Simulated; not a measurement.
# MgPt2, PBE: a self-consistent calculation at fixed positions

Program: an electronic-structure code (development build), plane waves with its own PAW datasets. The cell is a crystal's, with a point defect. It was generated, and needn't be a real material.

## Input

Lengths are in Å, energies in eV and positions fractional. Keys for the starting density, mixing and convergence are left out.

```yaml
crystal:
  lattice:
    - [3.974295, 0.02177, 0.036485]
    - [0.02177, 3.867017, 0.021413]
    - [0.034981, 0.02053, 3.775486]
  atoms:
    - { symbol: Mg, position: [0.944572, 0.001139, 0.99031] }
    - { symbol: Pt, position: [0.985217, 0.433988, 0.453501] }
    - { symbol: Pt, position: [0.504726, 0.030481, 0.469751] }
kpoints:
  mp_grid: { grid: [5, 5, 5], shift: [0.5, 0.0, 0.5] }
magnetization:
  spin_polarized: false
scf:
  occupations: { method: fermi_dirac }
  lower_state_search: "off"
hamiltonian:
  pseudopotentials: { kind: paw }
  xc: pbe
basis:
  ecutwfc: 420
```

## Result

- Free energy: -26970.0528 eV per cell, -8990.0176 eV per atom (its zero depends on the PAW datasets)
- Energy extrapolated to zero smearing: -26970.0250 eV per cell
- Valence electrons: 46
- k-points at the start of the run: 63
- Spin: not polarised

Electrons near each atom are the smooth valence density's integral over a sphere (radii in Å: Mg 1.40, Pt 1.40). The spheres may overlap, only waves up to 11 Å⁻¹ are summed, and the values aren't ionic charges.

| Atom | Electrons |
|---|---|
| Mg 1 | 9.36 |
| Pt 2 | 17.07 |
| Pt 3 | 17.04 |

Long-wave Fourier components of the smooth valence density, as its integral over the cell times exp(-iG·r), in electrons:

| h k l | d, Å | Re | Im |
|---|---|---|---|
| 1 0 0 | 3.974 | 7.37 | 4.39 |
| 0 1 0 | 3.867 | 8.73 | -7.91 |
| 0 0 1 | 3.775 | -17.3 | -5.73 |
| 1 1 0 | 2.787 | -12.2 | -0.41 |
| 1 0 1 | 2.762 | 6.81 | 0.50 |
| 1 -1 0 | 2.756 | -12.9 | 4.05 |
| 0 1 1 | 2.716 | 4.33 | 6.72 |
| 1 0 -1 | 2.712 | 6.35 | 1.73 |
| 0 1 -1 | 2.687 | 7.29 | 4.38 |
| 1 1 1 | 2.264 | 18.9 | 7.75 |
| 1 -1 1 | 2.231 | 20.4 | 4.90 |
| 1 -1 -1 | 2.221 | 19.6 | -2.78 |
| 1 1 -1 | 2.220 | 20.2 | 0.28 |
| 2 0 0 | 1.987 | 17.1 | 4.48 |

This state isn't known to be the ground state.
